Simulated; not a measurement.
# S8Tl4Au2P2, r2SCAN: a self-consistent calculation at fixed positions

Program: an electronic-structure code (development build), plane waves with its own PAW datasets. The cell is a slab in vacuum. It was generated, and needn't be a real material.

## Input

Lengths are in Å, energies in eV and positions fractional. Keys for the starting density, mixing and convergence are left out.

```yaml
crystal:
  lattice:
    - [9.35718, 0.0, 0.0]
    - [-0.286223, -6.715907, 0.0]
    - [0.0, 0.0, 22.98176058]
  atoms:
    - { symbol: S, position: [0.182356, 0.498972, 0.54043391] }
    - { symbol: S, position: [0.703232, 0.000329, 0.60403929] }
    - { symbol: S, position: [0.702873, 0.508149, 0.61006133] }
    - { symbol: S, position: [0.19858, 0.993161, 0.54041314] }
    - { symbol: Tl, position: [0.13827, 0.236348, 0.41016741] }
    - { symbol: Tl, position: [0.828911, 0.763955, 0.45084618] }
    - { symbol: S, position: [0.518123, 0.239757, 0.37281362] }
    - { symbol: S, position: [0.437919, 0.728421, 0.48379408] }
    - { symbol: Au, position: [0.941377, 0.486654, 0.57966589] }
    - { symbol: Au, position: [0.954707, 0.010939, 0.56749877] }
    - { symbol: P, position: [0.739822, 0.223567, 0.36985852] }
    - { symbol: P, position: [0.232866, 0.755325, 0.48837972] }
    - { symbol: Tl, position: [0.498469, 0.25618, 0.51334429] }
    - { symbol: Tl, position: [0.39983, 0.751601, 0.63014148] }
    - { symbol: S, position: [0.810645, 0.263233, 0.44553994] }
    - { symbol: S, position: [0.148696, 0.762754, 0.40658278] }
kpoints:
  mp_grid: { grid: [2, 3, 1], shift: [0.5, 0.0, 0.0] }
magnetization:
  spin_polarized: false
scf:
  occupations: { method: fermi_dirac, width: 0.0207 }
  lower_state_search: "off"
hamiltonian:
  pseudopotentials: { kind: paw }
  xc: r2scan
efield:
  axis: 3
  dipole_correction: true
basis:
  ecutwfc: 500
```

## Result

- Free energy: -80927.2491 eV per cell, -5057.9531 eV per atom (its zero depends on the PAW datasets)
- Energy extrapolated to zero smearing: -80927.2481 eV per cell
- Valence electrons: 148
- k-points at the start of the run: 3
- Spin: not polarised

Electrons near each atom are the smooth valence density's integral over a sphere (radii in Å: S 1.32, Tl 1.40, Au 1.40, P 1.39). The spheres may overlap, only waves up to 11 Å⁻¹ are summed, and the values aren't ionic charges.

| Atom | Electrons |
|---|---|
| S 1 | 5.40 |
| S 2 | 4.98 |
| S 3 | 5.05 |
| S 4 | 5.52 |
| Tl 5 | 11.11 |
| Tl 6 | 11.11 |
| S 7 | 5.27 |
| S 8 | 5.52 |
| Au 9 | 17.80 |
| Au 10 | 17.76 |
| P 11 | 4.97 |
| P 12 | 5.70 |
| Tl 13 | 11.12 |
| Tl 14 | 11.10 |
| S 15 | 5.58 |
| S 16 | 5.40 |

Long-wave Fourier components of the smooth valence density, as the integral over the cell of the density times exp(-iG·r), in electrons:

| h k l | d, Å | Re | Im |
|---|---|---|---|
| 0 0 1 | 22.982 | -128 | 12.8 |
| 0 0 2 | 11.491 | 77.3 | -20.9 |
| 1 0 0 | 9.349 | 21.4 | 5.50 |
| 1 0 1 | 8.660 | -24.6 | -1.54 |
| 1 0 -1 | 8.660 | -17.4 | -6.78 |
| 0 0 3 | 7.661 | -21.0 | 22.1 |
| 1 0 2 | 7.252 | 24.5 | -5.84 |
| 1 0 -2 | 7.252 | 11.2 | 7.45 |
| 0 1 0 | 6.716 | 2.01 | -2.19 |
| 0 1 1 | 6.446 | -15.3 | -0.80 |
| 0 1 -1 | 6.446 | 11.1 | 4.82 |
| 1 0 3 | 5.925 | -16.1 | 14.9 |
| 1 0 -3 | 5.925 | -0.51 | -8.67 |
| 0 1 2 | 5.798 | 18.5 | 2.38 |

This state isn't known to be the ground state.
